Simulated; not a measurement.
# Eu2PbP, PBE: a self-consistent calculation at fixed positions

Program: an electronic-structure code (development build), plane waves with its own PAW datasets. The cell is a known structure type with other elements put in, then strained and with its atoms displaced. It was generated, and needn't be a real material.

## Input

Lengths are in Å, energies in eV and positions fractional. Keys for the starting density, mixing and convergence are left out.

```yaml
crystal:
  lattice:
    - [2.287293, 3.850232, -0.043791]
    - [-2.228191, 3.81611, -0.077238]
    - [0.035979, -2.671775, 7.332797]
  atoms:
    - { symbol: Eu, position: [0.253313, 0.226471, 0.719682] }
    - { symbol: Eu, position: [0.768073, 0.756152, 0.289006] }
    - { symbol: Pb, position: [0.992865, 0.998854, 0.998715] }
    - { symbol: P, position: [0.495186, 0.494344, 0.496258] }
kpoints:
  mp_grid: { grid: [5, 5, 3], shift: [0.0, 0.0, 0.0] }
magnetization:
  spin_polarized: false
scf:
  occupations: { method: fermi_dirac }
  lower_state_search: "off"
hamiltonian:
  pseudopotentials: { kind: paw }
  xc: pbe
basis:
  ecutwfc: 420
```

## Result

- Free energy: -30185.1255 eV per cell, -7546.2814 eV per atom (its zero depends on the PAW datasets)
- Energy extrapolated to zero smearing: -30184.2507 eV per cell
- Valence electrons: 53
- k-points at the start of the run: 38
- Spin: not polarised

Electrons near each atom are the smooth valence density's integral over a sphere (radii in Å: Eu 1.40, Pb 1.40, P 1.39). The spheres may overlap, only waves up to 11 Å⁻¹ are summed, and the values aren't ionic charges.

| Atom | Electrons |
|---|---|
| Eu 1 | 14.66 |
| Eu 2 | 14.66 |
| Pb 3 | 12.10 |
| P 4 | 4.42 |

Long-wave Fourier components of the smooth valence density, as its integral over the cell times exp(-iG·r), in electrons:

| h k l | d, Å | Re | Im |
|---|---|---|---|
| 0 0 1 | 7.289 | 1.62 | 0.17 |
| 1 0 0 | 3.853 | 7.58 | 0.26 |
| 1 1 -1 | 3.795 | 8.27 | 0.31 |
| 0 1 0 | 3.786 | 8.59 | 0.09 |
| 1 0 -1 | 3.691 | -10.4 | 1.24 |
| 0 1 -1 | 3.677 | -10.5 | -1.81 |
| 0 0 2 | 3.644 | -8.69 | 1.38 |
| 1 1 0 | 3.580 | -10.5 | 0.91 |
| 1 1 -2 | 3.186 | 29.3 | 1.13 |
| 1 0 1 | 3.179 | 29.3 | -1.29 |
| 0 1 1 | 3.112 | 28.5 | 0.75 |
| 0 1 -2 | 2.938 | 11.8 | 0.65 |
| 1 0 -2 | 2.922 | 12.6 | 0.14 |
| 1 1 1 | 2.837 | 11.8 | 0.02 |

This state isn't known to be the ground state.
